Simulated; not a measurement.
# BrN2Hf2, PBEsol: a self-consistent calculation at fixed positions

Program: an electronic-structure code (development build), plane waves with its own PAW datasets. The cell is a crystal's, with a point defect. It was generated, and needn't be a real material.

## Input

Lengths are in Å, energies in eV and positions fractional. Keys for the starting density, mixing and convergence are left out.

```yaml
crystal:
  lattice:
    - [3.975706, -0.144172, 0.014927]
    - [-0.124713, 3.647723, 0.092724]
    - [0.031345, 0.225084, 8.906411]
  atoms:
    - { symbol: Br, position: [0.239973, 0.225114, 0.334424] }
    - { symbol: "N", position: [0.243815, 0.22746, 0.955817] }
    - { symbol: "N", position: [0.777207, 0.73285, 0.033022] }
    - { symbol: Hf, position: [0.243454, 0.703141, 0.100781] }
    - { symbol: Hf, position: [0.776636, 0.243213, 0.897565] }
kpoints:
  mp_grid: { grid: [5, 5, 2], shift: [0.5, 0.0, 0.5] }
magnetization:
  spin_polarized: false
scf:
  occupations: { method: fermi_dirac }
  lower_state_search: "off"
hamiltonian:
  pseudopotentials: { kind: paw }
  xc: pbesol
basis:
  ecutwfc: 420
```

## Result

- Free energy: -34695.3727 eV per cell, -6939.0745 eV per atom (its zero depends on the PAW datasets)
- Energy extrapolated to zero smearing: -34695.3360 eV per cell
- Valence electrons: 69
- k-points at the start of the run: 25
- Spin: not polarised

Electrons near each atom are the smooth valence density's integral over a sphere (radii in Å: Br 1.40, N 1.02, Hf 1.40). The spheres may overlap, only waves up to 11 Å⁻¹ are summed, and the values aren't ionic charges.

| Atom | Electrons |
|---|---|
| Br 1 | 6.10 |
| N 2 | 5.08 |
| N 3 | 5.07 |
| Hf 4 | 24.29 |
| Hf 5 | 24.34 |

Long-wave Fourier components of the smooth valence density, as its integral over the cell times exp(-iG·r), in electrons:

| h k l | d, Å | Re | Im |
|---|---|---|---|
| 0 0 1 | 8.898 | 45.5 | -4.93 |
| 0 0 2 | 4.449 | 17.7 | 4.72 |
| 1 0 0 | 3.968 | 5.33 | -4.55 |
| 1 0 1 | 3.638 | -20.2 | 2.73 |
| 0 1 0 | 3.637 | -4.07 | -4.61 |
| 1 0 -1 | 3.611 | 28.0 | 0.42 |
| 0 1 1 | 3.429 | 16.6 | 4.74 |
| 0 1 -1 | 3.308 | -24.1 | -2.25 |
| 1 0 2 | 2.976 | -25.5 | 3.34 |
| 0 0 3 | 2.966 | -3.52 | 0.47 |
| 1 0 -2 | 2.947 | 28.6 | -0.80 |
| 0 1 2 | 2.889 | 35.7 | 7.79 |
| 1 -1 0 | 2.781 | -23.2 | 6.12 |
| 0 1 -2 | 2.748 | -37.1 | -4.40 |

This state isn't known to be the ground state.
